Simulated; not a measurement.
# Cr4As2, revPBE: a self-consistent calculation at fixed positions

Program: an electronic-structure code (development build), plane waves with its own PAW datasets. The cell is strained, with displaced atoms. It was generated, and needn't be a real material.

## Input

Lengths are in Å, energies in eV and positions fractional. Keys for the starting density, mixing and convergence are left out.

```yaml
crystal:
  lattice:
    - [3.556816, 0.008219, -0.005941]
    - [0.008219, 3.57816, -0.011345]
    - [-0.010491, -0.020035, 6.319984]
  atoms:
    - { symbol: Cr, position: [0.023173, 0.928438, 0.019595] }
    - { symbol: Cr, position: [0.511839, 0.519759, 0.972484] }
    - { symbol: Cr, position: [0.459655, 0.983369, 0.686599] }
    - { symbol: Cr, position: [0.945191, 0.524379, 0.353677] }
    - { symbol: As, position: [0.442934, 0.012371, 0.292003] }
    - { symbol: As, position: [0.985719, 0.535153, 0.742335] }
kpoints:
  mp_grid: { grid: [5, 5, 3], shift: [0.5, 0.5, 0.0] }
magnetization:
  spin_polarized: false
scf:
  occupations: { method: fermi_dirac }
  lower_state_search: "off"
hamiltonian:
  pseudopotentials: { kind: paw }
  xc: revpbe
basis:
  ecutwfc: 420
```

## Result

- Free energy: -23242.7924 eV per cell, -3873.7987 eV per atom (its zero depends on the PAW datasets)
- Energy extrapolated to zero smearing: -23242.6453 eV per cell
- Valence electrons: 86
- k-points at the start of the run: 38
- Spin: not polarised

Electrons near each atom are the smooth valence density's integral over a sphere (radii in Å: Cr 1.40, As 1.40). The spheres may overlap, only waves up to 11 Å⁻¹ are summed, and the values aren't ionic charges.

| Atom | Electrons |
|---|---|
| Cr 1 | 14.14 |
| Cr 2 | 14.16 |
| Cr 3 | 13.68 |
| Cr 4 | 13.49 |
| As 5 | 14.56 |
| As 6 | 14.93 |

Long-wave Fourier components of the smooth valence density, as the integral over the cell of the density times exp(-iG·r), in electrons:

| h k l | d, Å | Re | Im |
|---|---|---|---|
| 0 0 1 | 6.320 | 8.32 | 2.69 |
| 0 1 0 | 3.578 | -0.67 | 10.2 |
| 1 0 0 | 3.557 | 0.29 | -2.77 |
| 0 0 2 | 3.160 | -10.1 | 7.65 |
| 0 1 -1 | 3.122 | 1.55 | 10.5 |
| 0 1 1 | 3.105 | -3.43 | -2.01 |
| 1 0 -1 | 3.104 | -0.01 | -1.68 |
| 1 0 1 | 3.095 | 0.26 | 0.01 |
| 1 1 0 | 2.528 | -17.2 | -4.97 |
| 1 -1 0 | 2.517 | -16.8 | -15.9 |
| 0 1 -2 | 2.376 | -3.38 | 14.4 |
| 1 0 -2 | 2.366 | 4.88 | -1.14 |
| 0 1 2 | 2.361 | -2.50 | -10.2 |
| 1 0 2 | 2.358 | -0.90 | 4.94 |

This state isn't known to be the ground state. Spin polarisation was switched off, and a magnetic state may lie much lower.
